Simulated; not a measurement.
# S2CuAl, HSE06: a self-consistent calculation at fixed positions

Program: an electronic-structure code (development build), plane waves with its own PAW datasets. The cell is a known structure type with other elements put in, then strained and with its atoms displaced. It was generated, and needn't be a real material.

## Input

Lengths are in Å, energies in eV and positions fractional. Keys for the starting density, mixing and convergence are left out.

```yaml
crystal:
  lattice:
    - [1.658101, 2.889539, -0.007856]
    - [-1.766383, 2.952055, 0.001128]
    - [0.020023, -1.954144, 6.102165]
  atoms:
    - { symbol: S, position: [0.741998, 0.771307, 0.217799] }
    - { symbol: S, position: [0.260492, 0.237098, 0.760086] }
    - { symbol: Cu, position: [0.798959, 0.865795, 0.556485], spin: 1.0 }
    - { symbol: Al, position: [0.967791, 0.98985, 0.997054] }
kpoints:
  mp_grid: { grid: [4, 4, 2], shift: [0, 0, 0] }
magnetization:
  spin_polarized: true
scf:
  occupations: { method: fermi_dirac }
hamiltonian:
  pseudopotentials: { kind: paw }
  xc: hse06
basis:
  ecutwfc: 420
```

## Result

The hybrid ran on the mesh above. Its free energy and density were then corrected to a 6×6×3 mesh, by adding the change that a PBE run showed between the two meshes.

- Free energy: -8969.9753 eV per cell, -2242.4938 eV per atom (its zero depends on the PAW datasets)
- Valence electrons: 34
- k-points at the start of the run: 20
- Spin: collinear, with every site's spin moment under 0.01 μB

Electrons near each atom are the smooth valence density's integral over a sphere (radii in Å: S 1.32, Cu 1.40, Al 1.40). The spheres may overlap, only waves up to 11 Å⁻¹ are summed, and the values aren't ionic charges.

| Atom | Electrons |
|---|---|
| S 1 | 5.70 |
| S 2 | 5.71 |
| Cu 3 | 19.03 |
| Al 4 | 2.47 |

Long-wave Fourier components of the smooth valence density, as the integral over the cell of the density times exp(-iG·r), in electrons:

| h k l | d, Å | Re | Im |
|---|---|---|---|
| 0 0 1 | 6.100 | -13.3 | 6.20 |
| 0 0 2 | 3.050 | 6.41 | -10.3 |
| 0 1 0 | 2.963 | 10.7 | 10.9 |
| 1 1 -1 | 2.884 | 10.6 | -8.83 |
| 1 0 0 | 2.868 | 4.36 | 13.7 |
| 0 1 -1 | 2.849 | -9.54 | -12.8 |
| 1 1 0 | 2.779 | -11.5 | 12.4 |
| 1 0 -1 | 2.775 | -3.62 | -13.6 |
| 0 1 1 | 2.513 | -8.02 | -6.09 |
| 1 1 -2 | 2.464 | -9.22 | 3.69 |
| 1 0 1 | 2.447 | -4.69 | -10.2 |
| 0 1 -2 | 2.317 | -0.93 | 12.9 |
| 1 0 -2 | 2.282 | -5.62 | 11.7 |
| 1 1 1 | 2.280 | 1.94 | -12.4 |

This state isn't known to be the ground state.
